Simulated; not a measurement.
# Pt3C, PBE: a self-consistent calculation at fixed positions

Program: an electronic-structure code (development build), plane waves with its own PAW datasets. The cell is a known structure type with other elements put in, then strained and with its atoms displaced. It was generated, and needn't be a real material.

## Input

Lengths are in Å, energies in eV and positions fractional. Keys for the starting density, mixing and convergence are left out.

```yaml
crystal:
  lattice:
    - [3.739281, -0.082758, 0.03592]
    - [-0.082758, 3.666723, 0.044038]
    - [0.03592, 0.044038, 3.772422]
  atoms:
    - { symbol: Pt, position: [0.057529, 0.48645, 0.505616] }
    - { symbol: Pt, position: [0.531287, 0.979492, 0.507572] }
    - { symbol: Pt, position: [0.527869, 0.425135, 0.056245] }
    - { symbol: C, position: [0.096027, 0.992367, 0.06651] }
kpoints:
  mp_grid: { grid: [5, 5, 5], shift: [0.5, 0.5, 0.5] }
magnetization:
  spin_polarized: false
scf:
  occupations: { method: fermi_dirac }
  lower_state_search: "off"
hamiltonian:
  pseudopotentials: { kind: paw }
  xc: pbe
basis:
  ecutwfc: 420
```

## Result

- Free energy: -37813.5460 eV per cell, -9453.3865 eV per atom (its zero depends on the PAW datasets)
- Energy extrapolated to zero smearing: -37813.4963 eV per cell
- Valence electrons: 58
- k-points at the start of the run: 63
- Spin: not polarised

Electrons near each atom are the smooth valence density's integral over a sphere (radii in Å: Pt 1.40, C 1.06). The spheres may overlap, only waves up to 11 Å⁻¹ are summed, and the values aren't ionic charges.

| Atom | Electrons |
|---|---|
| Pt 1 | 17.36 |
| Pt 2 | 17.47 |
| Pt 3 | 17.46 |
| C 4 | 3.32 |

Long-wave Fourier components of the smooth valence density, as its integral over the cell times exp(-iG·r), in electrons:

| h k l | d, Å | Re | Im |
|---|---|---|---|
| 0 0 1 | 3.771 | -11.2 | -4.48 |
| 1 0 0 | 3.736 | -10.9 | -1.32 |
| 0 1 0 | 3.663 | -8.67 | -5.05 |
| 1 0 1 | 2.681 | -6.82 | 4.69 |
| 1 -1 0 | 2.676 | -8.62 | 0.31 |
| 0 1 1 | 2.660 | -7.71 | -2.05 |
| 1 0 -1 | 2.628 | -7.07 | -0.41 |
| 0 1 -1 | 2.596 | -4.60 | -6.56 |
| 1 1 0 | 2.559 | -7.65 | 4.93 |
| 1 -1 -1 | 2.186 | 22.2 | -7.41 |
| 1 -1 1 | 2.179 | 18.0 | -13.3 |
| 1 1 1 | 2.148 | 21.9 | -4.41 |
| 1 1 -1 | 2.088 | 20.1 | 2.25 |
| 0 0 2 | 1.885 | 16.4 | -5.31 |

This state isn't known to be the ground state.
